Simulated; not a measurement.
# Ca2Ti2O6, r2SCAN +U: a self-consistent calculation at fixed positions

Program: an electronic-structure code (development build), plane waves with its own PAW datasets. The cell matches entry 1011211 of the Crystallography Open Database, at 1.025 times its volume per atom.

## Input

Lengths are in Å, energies in eV and positions fractional. Keys for the starting density, mixing and convergence are left out.

```yaml
crystal:
  lattice:
    - [3.82596519, 0.0, 3.82596519]
    - [0.0, 3.82596519, 0.0]
    - [3.82596519, 0.0, -3.82596519]
  atoms:
    - { symbol: Ca, position: [0.0, 0.0, 0.0] }
    - { symbol: Ca, position: [0.5, 0.0, 0.5] }
    - { symbol: Ti, position: [0.0, 0.5, 0.5] }
    - { symbol: Ti, position: [0.5, 0.5, 0.0] }
    - { symbol: O, position: [0.25, 0.5, 0.25] }
    - { symbol: O, position: [0.75, 0.5, 0.75] }
    - { symbol: O, position: [0.25, 0.5, 0.75] }
    - { symbol: O, position: [0.75, 0.5, 0.25] }
    - { symbol: O, position: [0.0, 0.0, 0.5] }
    - { symbol: O, position: [0.5, 0.0, 0.0] }
kpoints:
  mp_grid: { grid: [4, 5, 4], shift: [0.0, 0.5, 0.0] }
magnetization:
  spin_polarized: false
scf:
  occupations: { method: fermi_dirac }
hamiltonian:
  pseudopotentials: { kind: paw }
  xc: r2scan
  hubbard:
    projectors: atomic
    sites: [{ species: Ti, l: d, u: 5.76, j: 0.48 }]
basis:
  ecutwfc: 500
```

## Result

- Free energy: -12069.8760 eV per cell, -1206.9876 eV per atom (its zero depends on the PAW datasets)
- Energy extrapolated to zero smearing: -12069.8760 eV per cell
- Valence electrons: 80
- k-points at the start of the run: 18
- Spin: not polarised

Electrons near each atom are the smooth valence density's integral over a sphere (radii in Å: Ca 1.40, Ti 1.40, O 0.95). The spheres may overlap, only waves up to 11 Å⁻¹ are summed, and the values aren't ionic charges.

| Atom | Electrons |
|---|---|
| Ca 1 | 8.35 |
| Ca 2 | 8.35 |
| Ti 3 | 12.34 |
| Ti 4 | 12.34 |
| O 5 | 5.82 |
| O 6 | 5.82 |
| O 7 | 5.82 |
| O 8 | 5.82 |
| O 9 | 5.82 |
| O 10 | 5.82 |

Eigenvalues of the Hubbard occupation matrices (for one spin):

- Ti 3 3d: 0.28 0.28 0.28 0.51 0.51
- Ti 4 3d: 0.28 0.28 0.28 0.51 0.51

Long-wave Fourier components of the smooth valence density, as its integral over the cell times exp(-iG·r), in electrons:

| h k l | d, Å | Re | Im |
|---|---|---|---|
| 0 1 0 | 3.826 | -13.7 | 0.00 |
| 1 0 1 | 3.826 | -13.7 | 0.00 |
| 1 0 -1 | 3.826 | -13.7 | 0.00 |
| 0 0 2 | 2.705 | 14.7 | 0.00 |
| 1 1 1 | 2.705 | 14.7 | 0.00 |
| 1 1 -1 | 2.705 | 14.7 | 0.00 |
| 1 -1 1 | 2.705 | 14.7 | 0.00 |
| 1 -1 -1 | 2.705 | 14.7 | 0.00 |
| 2 0 0 | 2.705 | 14.7 | 0.00 |
| 0 1 2 | 2.209 | 18.4 | 0.00 |
| 0 1 -2 | 2.209 | 18.4 | 0.00 |
| 2 1 0 | 2.209 | 18.4 | 0.00 |
| 2 -1 0 | 2.209 | 18.4 | 0.00 |
| 0 2 0 | 1.913 | 32.9 | 0.00 |

This state isn't known to be the ground state.
